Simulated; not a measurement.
# Tl4Zr2F8, RPBE: a self-consistent calculation at fixed positions

Program: an electronic-structure code (development build), plane waves with its own PAW datasets. The cell is a known structure type with other elements put in, at an estimated volume. It was generated, and needn't be a real material.

## Input

Lengths are in Å, energies in eV and positions fractional. Keys for the starting density, mixing and convergence are left out.

```yaml
crystal:
  lattice:
    - [3.355688, 0.0, 0.0]
    - [1.677844, -5.561028, 0.0]
    - [0.0, 0.0, -10.574126]
  atoms:
    - { symbol: Tl, position: [0.3652, 0.2696, 0.9275] }
    - { symbol: Tl, position: [0.6348, 0.7304, 0.4275] }
    - { symbol: Tl, position: [0.6348, 0.7304, 0.0725] }
    - { symbol: Tl, position: [0.3652, 0.2696, 0.5725] }
    - { symbol: Zr, position: [0.1076, 0.7848, 0.75] }
    - { symbol: Zr, position: [0.8924, 0.2152, 0.25] }
    - { symbol: F, position: [0.287, 0.426, 0.372] }
    - { symbol: F, position: [0.713, 0.574, 0.872] }
    - { symbol: F, position: [0.713, 0.574, 0.628] }
    - { symbol: F, position: [0.287, 0.426, 0.128] }
    - { symbol: F, position: [0.0, 0.0, 0.0] }
    - { symbol: F, position: [0.0, 0.0, 0.5] }
    - { symbol: F, position: [0.461, 0.078, 0.75] }
    - { symbol: F, position: [0.539, 0.922, 0.25] }
kpoints:
  mp_grid: { grid: [6, 3, 2], shift: [0.0, 0.0, 0.0] }
magnetization:
  spin_polarized: false
scf:
  occupations: { method: methfessel_paxton, width: 0.0636 }
  lower_state_search: "off"
hamiltonian:
  pseudopotentials: { kind: paw }
  xc: rpbe
basis:
  ecutwfc: 420
```

## Result

- Free energy: -60694.5311 eV per cell, -4335.3236 eV per atom (its zero depends on the PAW datasets)
- Energy extrapolated to zero smearing: -60694.5294 eV per cell
- Valence electrons: 132
- k-points at the start of the run: 20
- Spin: not polarised

Electrons near each atom are the smooth valence density's integral over a sphere (radii in Å: Tl 1.40, Zr 1.40, F 0.96). The spheres may overlap, only waves up to 11 Å⁻¹ are summed, and the values aren't ionic charges.

| Atom | Electrons |
|---|---|
| Tl 1 | 11.48 |
| Tl 2 | 11.48 |
| Tl 3 | 11.48 |
| Tl 4 | 11.48 |
| Zr 5 | 9.88 |
| Zr 6 | 9.88 |
| F 7 | 6.74 |
| F 8 | 6.74 |
| F 9 | 6.74 |
| F 10 | 6.74 |
| F 11 | 6.73 |
| F 12 | 6.73 |
| F 13 | 6.80 |
| F 14 | 6.80 |

Long-wave Fourier components of the smooth valence density, as its integral over the cell times exp(-iG·r), in electrons:

| h k l | d, Å | Re | Im |
|---|---|---|---|
| 0 1 0 | 5.561 | -0.13 | 0.00 |
| 0 0 2 | 5.287 | 6.22 | 0.00 |
| 0 1 1 | 4.922 | -1.90 | 0.00 |
| 0 1 -1 | 4.922 | 1.90 | 0.00 |
| 0 1 2 | 3.832 | -3.46 | 0.00 |
| 0 1 -2 | 3.832 | -3.46 | 0.00 |
| 1 0 0 | 3.213 | -14.7 | 0.00 |
| 1 1 0 | 3.213 | -14.7 | 0.00 |
| 1 0 1 | 3.074 | 4.22 | 0.00 |
| 1 0 -1 | 3.074 | -4.22 | 0.00 |
| 1 1 1 | 3.074 | -4.21 | 0.00 |
| 1 1 -1 | 3.074 | 4.21 | 0.00 |
| 0 1 3 | 2.977 | 26.9 | 0.00 |
| 0 1 -3 | 2.977 | -26.9 | 0.00 |

This state isn't known to be the ground state.
